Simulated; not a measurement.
# Dy6Ru2C8, a composed functional: a self-consistent calculation at fixed positions

Program: an electronic-structure code (development build), plane waves with its own PAW datasets. The cell is a known structure type with other elements put in, then strained and with its atoms displaced. It was generated, and needn't be a real material.

## Input

Lengths are in Å, energies in eV and positions fractional. Keys for the starting density, mixing and convergence are left out.

```yaml
crystal:
  lattice:
    - [-0.087363, 4.911903, -0.050427]
    - [6.946227, -2.580733, -0.047626]
    - [1.919364, 0.038579, -6.800551]
  atoms:
    - { symbol: Dy, position: [0.501426, 0.000762, 0.006366] }
    - { symbol: Dy, position: [0.485938, 0.994785, 0.493145] }
    - { symbol: Dy, position: [0.188866, 0.408788, 0.904521] }
    - { symbol: Dy, position: [0.791958, 0.630063, 0.10253] }
    - { symbol: Dy, position: [0.185008, 0.362885, 0.414913] }
    - { symbol: Dy, position: [0.780484, 0.601756, 0.593919] }
    - { symbol: Ru, position: [0.954171, 0.973223, 0.748159] }
    - { symbol: Ru, position: [0.994209, 0.008288, 0.261156] }
    - { symbol: C, position: [0.797344, 0.242311, 0.665379] }
    - { symbol: C, position: [0.527735, 0.751914, 0.282556] }
    - { symbol: C, position: [0.191487, 0.74103, 0.313974] }
    - { symbol: C, position: [0.430121, 0.253843, 0.699516] }
    - { symbol: C, position: [0.534624, 0.750571, 0.799521] }
    - { symbol: C, position: [0.779829, 0.262549, 0.192532] }
    - { symbol: C, position: [0.504704, 0.242289, 0.186956] }
    - { symbol: C, position: [0.226926, 0.75736, 0.798284] }
kpoints:
  mp_grid: { grid: [4, 3, 3], shift: [0.5, 0.0, 0.5] }
magnetization:
  spin_polarized: false
scf:
  occupations: { method: fermi_dirac }
  lower_state_search: "off"
hamiltonian:
  pseudopotentials: { kind: paw }
  xc: { exchange: { rpbe: 0.52, rpw86: 0.48 }, correlation: lyp }
basis:
  ecutwfc: 420
```

## Result

- Free energy: -77609.2761 eV per cell, -4850.5798 eV per atom (its zero depends on the PAW datasets)
- Energy extrapolated to zero smearing: -77607.9333 eV per cell
- Valence electrons: 184
- k-points at the start of the run: 18
- Spin: not polarised

Electrons near each atom are the smooth valence density's integral over a sphere (radii in Å: Dy 1.40, Ru 1.40, C 1.06). The spheres may overlap, only waves up to 11 Å⁻¹ are summed, and the values aren't ionic charges.

| Atom | Electrons |
|---|---|
| Dy 1 | 18.12 |
| Dy 2 | 18.18 |
| Dy 3 | 18.05 |
| Dy 4 | 18.09 |
| Dy 5 | 18.09 |
| Dy 6 | 18.04 |
| Ru 7 | 15.19 |
| Ru 8 | 15.07 |
| C 9 | 3.68 |
| C 10 | 3.85 |
| C 11 | 3.79 |
| C 12 | 3.65 |
| C 13 | 4.04 |
| C 14 | 4.30 |
| C 15 | 4.29 |
| C 16 | 3.93 |

Long-wave Fourier components of the smooth valence density, as its integral over the cell times exp(-iG·r), in electrons:

| h k l | d, Å | Re | Im |
|---|---|---|---|
| 0 0 1 | 6.779 | -2.67 | -1.36 |
| 0 1 0 | 6.619 | 11.0 | 2.62 |
| 0 1 1 | 5.590 | -3.91 | 0.60 |
| 1 -1 0 | 4.664 | 8.81 | 4.02 |
| 1 0 0 | 4.543 | 3.42 | 4.45 |
| 0 1 -1 | 4.183 | 1.20 | 8.05 |
| 1 0 1 | 3.996 | -1.85 | 1.48 |
| 1 -1 -1 | 3.993 | -0.20 | 2.02 |
| 1 -1 1 | 3.708 | -5.87 | 2.22 |
| 1 0 -1 | 3.585 | -1.98 | 1.25 |
| 0 1 2 | 3.436 | 10.8 | -2.15 |
| 0 0 2 | 3.389 | 10.8 | -1.30 |
| 0 2 1 | 3.373 | -4.11 | 3.27 |
| 1 -2 0 | 3.349 | -46.5 | -3.64 |

This state isn't known to be the ground state.
